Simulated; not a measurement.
# Si2Mo2Au2, r2SCAN: a self-consistent calculation at fixed positions

Program: an electronic-structure code (development build), plane waves with its own PAW datasets. The cell is a known structure type with other elements put in, at an estimated volume. It was generated, and needn't be a real material.

## Input

Lengths are in Å, energies in eV and positions fractional. Keys for the starting density, mixing and convergence are left out.

```yaml
crystal:
  lattice:
    - [3.976183, 0.0, 0.0]
    - [-1.988092, 3.443478, 0.0]
    - [0.0, 0.0, 6.997266]
  atoms:
    - { symbol: Si, position: [0.3333, 0.6667, 0.775] }
    - { symbol: Si, position: [0.6666, 0.3333, 0.275] }
    - { symbol: Mo, position: [0.0, 0.0, 0.0] }
    - { symbol: Mo, position: [0.0, 0.0, 0.5] }
    - { symbol: Au, position: [0.3333, 0.6667, 0.234] }
    - { symbol: Au, position: [0.6666, 0.3333, 0.734] }
kpoints:
  mp_grid: { grid: [5, 5, 3], shift: [0.0, 0.0, 0.0] }
magnetization:
  spin_polarized: false
scf:
  occupations: { method: gaussian, width: 0.2143 }
  lower_state_search: "off"
hamiltonian:
  pseudopotentials: { kind: paw }
  xc: r2scan
basis:
  ecutwfc: 500
```

## Result

- Free energy: -37538.1240 eV per cell, -6256.3540 eV per atom (its zero depends on the PAW datasets)
- Energy extrapolated to zero smearing: -37538.0777 eV per cell
- Valence electrons: 74
- k-points at the start of the run: 24
- Spin: not polarised

Electrons near each atom are the smooth valence density's integral over a sphere (radii in Å: Si 1.40, Mo 1.40, Au 1.40). The spheres may overlap, only waves up to 11 Å⁻¹ are summed, and the values aren't ionic charges.

| Atom | Electrons |
|---|---|
| Si 1 | 3.99 |
| Si 2 | 3.99 |
| Mo 3 | 12.47 |
| Mo 4 | 12.47 |
| Au 5 | 18.43 |
| Au 6 | 18.43 |

Long-wave Fourier components of the smooth valence density, as its integral over the cell times exp(-iG·r), in electrons:

| h k l | d, Å | Re | Im |
|---|---|---|---|
| 0 0 2 | 3.499 | -10.9 | -4.24 |
| 0 1 0 | 3.443 | 2.97 | 0.00 |
| 1 -1 0 | 3.443 | 2.96 | 0.00 |
| 1 0 0 | 3.443 | 2.96 | 0.00 |
| 0 1 1 | 3.090 | 18.7 | 2.41 |
| 0 1 -1 | 3.090 | -18.7 | 2.41 |
| 1 -1 1 | 3.090 | 18.7 | 2.41 |
| 1 -1 -1 | 3.090 | -18.7 | 2.40 |
| 1 0 1 | 3.090 | -18.7 | -2.41 |
| 1 0 -1 | 3.090 | 18.7 | -2.40 |
| 0 1 2 | 2.454 | 21.7 | 1.74 |
| 0 1 -2 | 2.454 | 21.7 | -1.74 |
| 1 0 2 | 2.454 | 21.7 | 1.74 |
| 1 0 -2 | 2.454 | 21.7 | -1.74 |

This state isn't known to be the ground state.
